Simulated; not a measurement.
# CaMg2As2, HSE06: a self-consistent calculation at fixed positions

Program: an electronic-structure code (development build), plane waves with its own PAW datasets. The cell is strained, with displaced atoms. It was generated, and needn't be a real material.

## Input

Lengths are in Å, energies in eV and positions fractional. Keys for the starting density, mixing and convergence are left out.

```yaml
crystal:
  lattice:
    - [2.311568, 3.8456, -0.000748]
    - [-2.212437, 3.788366, -0.036172]
    - [0.058196, -0.035018, 7.337676]
  atoms:
    - { symbol: Ca, position: [0.974696, 0.028794, 0.011871] }
    - { symbol: Mg, position: [0.348208, 0.336932, 0.639223] }
    - { symbol: Mg, position: [0.598303, 0.711386, 0.417222] }
    - { symbol: As, position: [0.325398, 0.395091, 0.259946] }
    - { symbol: As, position: [0.677185, 0.787458, 0.710955] }
kpoints:
  mp_grid: { grid: [3, 3, 2], shift: [0, 0, 0] }
magnetization:
  spin_polarized: false
scf:
  occupations: { method: fermi_dirac }
hamiltonian:
  pseudopotentials: { kind: paw }
  xc: hse06
basis:
  ecutwfc: 420
```

## Result

The hybrid ran on the mesh above. Its free energy and density were then corrected to a 5×5×3 mesh, by adding the change that a PBE run showed between the two meshes.

- Free energy: -15383.6197 eV per cell, -3076.7239 eV per atom (its zero depends on the PAW datasets)
- Valence electrons: 60
- k-points at the start of the run: 10
- Spin: not polarised

Electrons near each atom are the smooth valence density's integral over a sphere (radii in Å: Ca 1.40, Mg 1.40, As 1.40). The spheres may overlap, only waves up to 11 Å⁻¹ are summed, and the values aren't ionic charges.

| Atom | Electrons |
|---|---|
| Ca 1 | 8.29 |
| Mg 2 | 9.16 |
| Mg 3 | 9.20 |
| As 4 | 14.12 |
| As 5 | 14.39 |

Long-wave Fourier components of the smooth valence density, as the integral over the cell of the density times exp(-iG·r), in electrons:

| h k l | d, Å | Re | Im |
|---|---|---|---|
| 0 0 1 | 7.337 | -9.48 | 1.36 |
| 1 0 0 | 3.935 | -15.0 | -0.64 |
| 0 1 0 | 3.847 | -5.84 | 4.01 |
| 1 1 0 | 3.816 | -12.9 | 8.70 |
| 0 0 2 | 3.668 | -12.6 | -5.91 |
| 1 0 1 | 3.481 | 3.09 | -1.18 |
| 1 0 -1 | 3.455 | 28.3 | -0.19 |
| 0 1 -1 | 3.434 | 18.8 | -14.2 |
| 1 1 -1 | 3.399 | 8.67 | 11.2 |
| 0 1 1 | 3.382 | 1.23 | 3.16 |
| 1 1 1 | 3.372 | 17.4 | -8.36 |
| 1 0 2 | 2.695 | 7.07 | 4.38 |
| 0 1 -2 | 2.680 | 16.4 | 1.76 |
| 1 0 -2 | 2.672 | 14.2 | 4.74 |

This state isn't known to be the ground state.
